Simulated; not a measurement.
# Co2Sb2S2, r2SCAN +U: a self-consistent calculation at fixed positions

Program: an electronic-structure code (development build), plane waves with its own PAW datasets. The cell is strained, with displaced atoms. It was generated, and needn't be a real material.

## Input

Lengths are in Å, energies in eV and positions fractional. Keys for the starting density, mixing and convergence are left out.

```yaml
crystal:
  lattice:
    - [4.833872, 0.017144, 0.031585]
    - [0.020588, 5.742545, -0.035056]
    - [0.023385, -0.021613, 3.591636]
  atoms:
    - { symbol: Co, position: [0.276552, 0.991384, 0.009565] }
    - { symbol: Co, position: [0.710769, 0.481887, 0.492182] }
    - { symbol: Sb, position: [0.040439, 0.360742, 0.971612] }
    - { symbol: Sb, position: [0.949732, 0.889871, 0.528907] }
    - { symbol: S, position: [0.457278, 0.640046, 0.021331] }
    - { symbol: S, position: [0.542085, 0.159966, 0.476628] }
kpoints:
  mp_grid: { grid: [4, 3, 5], shift: [0.0, 0.5, 0.0] }
magnetization:
  spin_polarized: true
scf:
  occupations: { method: fermi_dirac, width: 0.0489 }
hamiltonian:
  pseudopotentials: { kind: paw }
  xc: r2scan
  hubbard:
    projectors: all-electron-ortho-atomic
    sites: [{ species: Co, l: d, u_eff: 5.66 }]
basis:
  ecutwfc: 500
```

## Result

- Free energy: -25068.2767 eV per cell, -4178.0461 eV per atom (its zero depends on the PAW datasets)
- Energy extrapolated to zero smearing: -25068.2724 eV per cell
- Valence electrons: 76
- k-points at the start of the run: 31
- Spin: collinear
- Total spin moment of the cell: about 0.0 μB

Electrons near each atom are the smooth valence density's integral over a sphere (radii in Å: Co 1.39, Sb 1.40, S 1.32). The spheres may overlap, only waves up to 11 Å⁻¹ are summed, and the values aren't ionic charges. The spin moments are the program's own, from other spheres that don't overlap.

| Atom | Electrons | Spin moment, μB |
|---|---|---|
| Co 1 | 17.20 | -1.43 |
| Co 2 | 17.32 | 1.37 |
| Sb 3 | 13.25 | -0.03 |
| Sb 4 | 13.24 | 0.05 |
| S 5 | 5.53 | -0.01 |
| S 6 | 5.69 | 0.00 |

Long-wave Fourier components of the smooth valence density, as the integral over the cell of the density times exp(-iG·r), in electrons:

| h k l | d, Å | Re | Im |
|---|---|---|---|
| 0 1 0 | 5.742 | 1.21 | -2.89 |
| 1 0 0 | 4.833 | 8.15 | 0.43 |
| 1 1 0 | 3.711 | 2.30 | -22.8 |
| 1 -1 0 | 3.685 | 2.81 | -21.0 |
| 0 0 1 | 3.591 | 0.01 | 1.16 |
| 0 1 -1 | 3.062 | 9.75 | -6.07 |
| 0 1 1 | 3.028 | 9.98 | -5.85 |
| 1 0 1 | 2.901 | 0.90 | -26.5 |
| 0 2 0 | 2.871 | 23.0 | 16.3 |
| 1 0 -1 | 2.865 | 1.37 | -34.0 |
| 1 -1 1 | 2.595 | -14.0 | 13.9 |
| 1 1 1 | 2.583 | -14.9 | -15.1 |
| 1 1 -1 | 2.578 | -12.0 | -13.8 |
| 1 -1 -1 | 2.549 | -10.1 | 11.8 |

This state isn't known to be the ground state.
